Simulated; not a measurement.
# ErRh, PBE +U: a self-consistent calculation at fixed positions

Program: an electronic-structure code (development build), plane waves with its own PAW datasets. The cell matches entry 1524190 of the Crystallography Open Database, at 1.015 times its volume per atom.

## Input

Lengths are in Å, energies in eV and positions fractional. Keys for the starting density, mixing and convergence are left out.

```yaml
crystal:
  lattice:
    - [3.37773022, 0.0, 0.0]
    - [0.0, 3.37773022, 0.0]
    - [0.0, 0.0, 3.37773022]
  atoms:
    - { symbol: Er, position: [0.0, 0.0, 0.0], spin: 3.0 }
    - { symbol: Rh, position: [0.5, 0.5, 0.5], spin: 1.0 }
kpoints:
  mp_grid: { grid: [5, 5, 5], shift: [0.5, 0.5, 0.5] }
magnetization:
  spin_polarized: true
scf:
  occupations: { method: fermi_dirac, width: 0.0153 }
hamiltonian:
  pseudopotentials: { kind: paw }
  xc: pbe
  hubbard:
    projectors: atomic
    sites:
      - { species: Er, l: f, u_eff: 5.22 }
      - { species: Rh, l: d, u_eff: 2.65 }
basis:
  ecutwfc: 420
```

## Result

- Free energy: -18489.8488 eV per cell, -9244.9244 eV per atom (its zero depends on the PAW datasets)
- Energy extrapolated to zero smearing: -18489.8478 eV per cell
- Valence electrons: 39
- k-points at the start of the run: 63 (the crystal's symmetry wasn't imposed)
- Spin: collinear
- Total spin moment of the cell: about 3.6 μB

Electrons near each atom are the smooth valence density's integral over a sphere (radii in Å: Er 1.40, Rh 1.40). The spheres may overlap, only waves up to 11 Å⁻¹ are summed, and the values aren't ionic charges. The spin moments are the program's own, from other spheres that don't overlap.

| Atom | Electrons | Spin moment, μB |
|---|---|---|
| Er 1 | 19.95 | 3.12 |
| Rh 2 | 16.34 | 0.24 |

Long-wave Fourier components of the smooth valence density, as its integral over the cell times exp(-iG·r), in electrons:

| h k l | d, Å | Re | Im |
|---|---|---|---|
| 0 0 1 | 3.378 | 3.61 | 0.00 |
| 0 1 0 | 3.378 | 3.61 | 0.00 |
| 1 0 0 | 3.378 | 3.61 | 0.00 |
| 0 1 1 | 2.388 | 20.6 | 0.00 |
| 0 1 -1 | 2.388 | 20.6 | 0.00 |
| 1 0 1 | 2.388 | 20.6 | 0.00 |
| 1 0 -1 | 2.388 | 20.6 | 0.00 |
| 1 1 0 | 2.388 | 20.6 | 0.00 |
| 1 -1 0 | 2.388 | 20.6 | 0.00 |
| 1 1 1 | 1.950 | 3.44 | 0.00 |
| 1 1 -1 | 1.950 | 3.44 | 0.00 |
| 1 -1 1 | 1.950 | 3.44 | 0.00 |
| 1 -1 -1 | 1.950 | 3.44 | 0.00 |
| 0 0 2 | 1.689 | 12.9 | 0.00 |

This state isn't known to be the ground state. An open f shell has many self-consistent states, and a run often ends in a higher one.
